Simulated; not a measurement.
# Ag6K2Re4, r2SCAN: a self-consistent calculation at fixed positions

Program: an electronic-structure code (development build), plane waves with its own PAW datasets. The cell is a known structure type with other elements put in, at an estimated volume. It was generated, and needn't be a real material.

## Input

Lengths are in Å, energies in eV and positions fractional. Keys for the starting density, mixing and convergence are left out.

```yaml
crystal:
  lattice:
    - [0.0, 4.170553, 0.0]
    - [7.900649, -2.085277, 0.0]
    - [3.593811, 0.0, -7.517698]
  atoms:
    - { symbol: Ag, position: [0.68846, 0.37692, 0.55987] }
    - { symbol: Ag, position: [0.31154, 0.62308, 0.44013] }
    - { symbol: K, position: [0.13545, 0.2709, 0.9526] }
    - { symbol: K, position: [0.86455, 0.7291, 0.0474] }
    - { symbol: Ag, position: [0.59465, 0.1893, 0.35129] }
    - { symbol: Ag, position: [0.40535, 0.8107, 0.64871] }
    - { symbol: Re, position: [0.51514, 0.03028, 0.78714] }
    - { symbol: Re, position: [0.48486, 0.96972, 0.21286] }
    - { symbol: Re, position: [0.20383, 0.40766, 0.29386] }
    - { symbol: Re, position: [0.79617, 0.59234, 0.70614] }
    - { symbol: Ag, position: [0.05605, 0.1121, 0.60162] }
    - { symbol: Ag, position: [0.94395, 0.8879, 0.39838] }
kpoints:
  mp_grid: { grid: [5, 3, 3], shift: [0.5, 0.5, 0.0] }
magnetization:
  spin_polarized: false
scf:
  occupations: { method: fermi_dirac, width: 0.0183 }
  lower_state_search: "off"
hamiltonian:
  pseudopotentials: { kind: paw }
  xc: r2scan
basis:
  ecutwfc: 500
```

## Result

- Free energy: -92208.6429 eV per cell, -7684.0536 eV per atom (its zero depends on the PAW datasets)
- Energy extrapolated to zero smearing: -92208.6330 eV per cell
- Valence electrons: 192
- k-points at the start of the run: 23
- Spin: not polarised

Electrons near each atom are the smooth valence density's integral over a sphere (radii in Å: Ag 1.40, K 1.40, Re 1.40). The spheres may overlap, only waves up to 11 Å⁻¹ are summed, and the values aren't ionic charges.

| Atom | Electrons |
|---|---|
| Ag 1 | 18.41 |
| Ag 2 | 18.41 |
| K 3 | 7.93 |
| K 4 | 7.93 |
| Ag 5 | 18.43 |
| Ag 6 | 18.43 |
| Re 7 | 13.56 |
| Re 8 | 13.56 |
| Re 9 | 13.50 |
| Re 10 | 13.50 |
| Ag 11 | 18.46 |
| Ag 12 | 18.46 |

Long-wave Fourier components of the smooth valence density, as its integral over the cell times exp(-iG·r), in electrons:

| h k l | d, Å | Re | Im |
|---|---|---|---|
| 0 0 1 | 7.518 | -68.0 | 0.00 |
| 0 1 0 | 7.128 | 16.5 | 0.00 |
| 0 1 1 | 6.855 | -3.84 | 0.00 |
| 0 1 -1 | 4.324 | 10.3 | 0.00 |
| 0 1 2 | 4.143 | -8.73 | 0.00 |
| 1 0 0 | 4.003 | -14.6 | 0.00 |
| 1 -1 0 | 4.003 | -14.6 | 0.00 |
| 0 2 1 | 3.946 | 14.0 | 0.00 |
| 0 0 2 | 3.759 | -4.22 | 0.00 |
| 1 0 1 | 3.725 | -4.66 | 0.00 |
| 1 -1 -1 | 3.725 | -4.67 | 0.00 |
| 0 2 0 | 3.564 | -0.82 | 0.00 |
| 0 2 2 | 3.428 | -19.6 | 0.00 |
| 1 0 -1 | 3.368 | 11.3 | 0.00 |

This state isn't known to be the ground state.
